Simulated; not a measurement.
# P2K4Be, r2SCAN: a self-consistent calculation at fixed positions

Program: an electronic-structure code (development build), plane waves with its own PAW datasets. The cell is strained, with displaced atoms. It was generated, and needn't be a real material.

## Input

Lengths are in Å, energies in eV and positions fractional. Keys for the starting density, mixing and convergence are left out.

```yaml
crystal:
  lattice:
    - [5.709202, -0.067405, -0.081809]
    - [-2.912976, 4.882909, 0.046427]
    - [-0.083729, -3.223241, 8.726378]
  atoms:
    - { symbol: P, position: [0.072171, 0.143389, 0.225448] }
    - { symbol: P, position: [0.948712, 0.892616, 0.784713] }
    - { symbol: K, position: [0.401967, 0.764802, 0.147539] }
    - { symbol: K, position: [0.65303, 0.252034, 0.896845] }
    - { symbol: K, position: [0.205819, 0.424241, 0.630417] }
    - { symbol: K, position: [0.796655, 0.584763, 0.377269] }
    - { symbol: Be, position: [0.957266, 0.996938, 0.997779] }
kpoints:
  mp_grid: { grid: [4, 4, 2], shift: [0.5, 0.0, 0.0] }
magnetization:
  spin_polarized: false
scf:
  occupations: { method: fermi_dirac, width: 0.041 }
  lower_state_search: "off"
hamiltonian:
  pseudopotentials: { kind: paw }
  xc: r2scan
basis:
  ecutwfc: 500
```

## Result

- Free energy: -7784.8064 eV per cell, -1112.1152 eV per atom (its zero depends on the PAW datasets)
- Energy extrapolated to zero smearing: -7784.8064 eV per cell
- Valence electrons: 48
- k-points at the start of the run: 16
- Spin: not polarised

Electrons near each atom are the smooth valence density's integral over a sphere (radii in Å: P 1.39, K 1.40, Be 1.31). The spheres may overlap, only waves up to 11 Å⁻¹ are summed, and the values aren't ionic charges.

| Atom | Electrons |
|---|---|
| P 1 | 4.45 |
| P 2 | 4.50 |
| K 3 | 7.84 |
| K 4 | 7.84 |
| K 5 | 7.81 |
| K 6 | 7.82 |
| Be 7 | 2.30 |

Long-wave Fourier components of the smooth valence density, as the integral over the cell of the density times exp(-iG·r), in electrons:

| h k l | d, Å | Re | Im |
|---|---|---|---|
| 0 0 1 | 8.727 | 3.51 | -1.35 |
| 1 -1 0 | 4.906 | 1.11 | 1.93 |
| 0 1 -1 | 4.766 | 1.73 | -1.30 |
| 1 0 0 | 4.766 | 2.39 | 1.51 |
| 1 -1 1 | 4.607 | -6.85 | 0.53 |
| 1 0 -1 | 4.598 | -6.75 | -0.05 |
| 0 1 0 | 4.549 | -5.07 | -0.24 |
| 0 0 2 | 4.364 | -5.74 | 0.48 |
| 1 -1 -1 | 4.008 | -6.06 | 0.11 |
| 0 1 -2 | 3.893 | -7.29 | -2.53 |
| 1 0 1 | 3.863 | -5.99 | 3.85 |
| 1 0 -2 | 3.607 | 16.4 | 1.46 |
| 0 1 1 | 3.561 | 17.3 | -1.78 |
| 1 -1 2 | 3.560 | 15.6 | -3.10 |

This state isn't known to be the ground state.
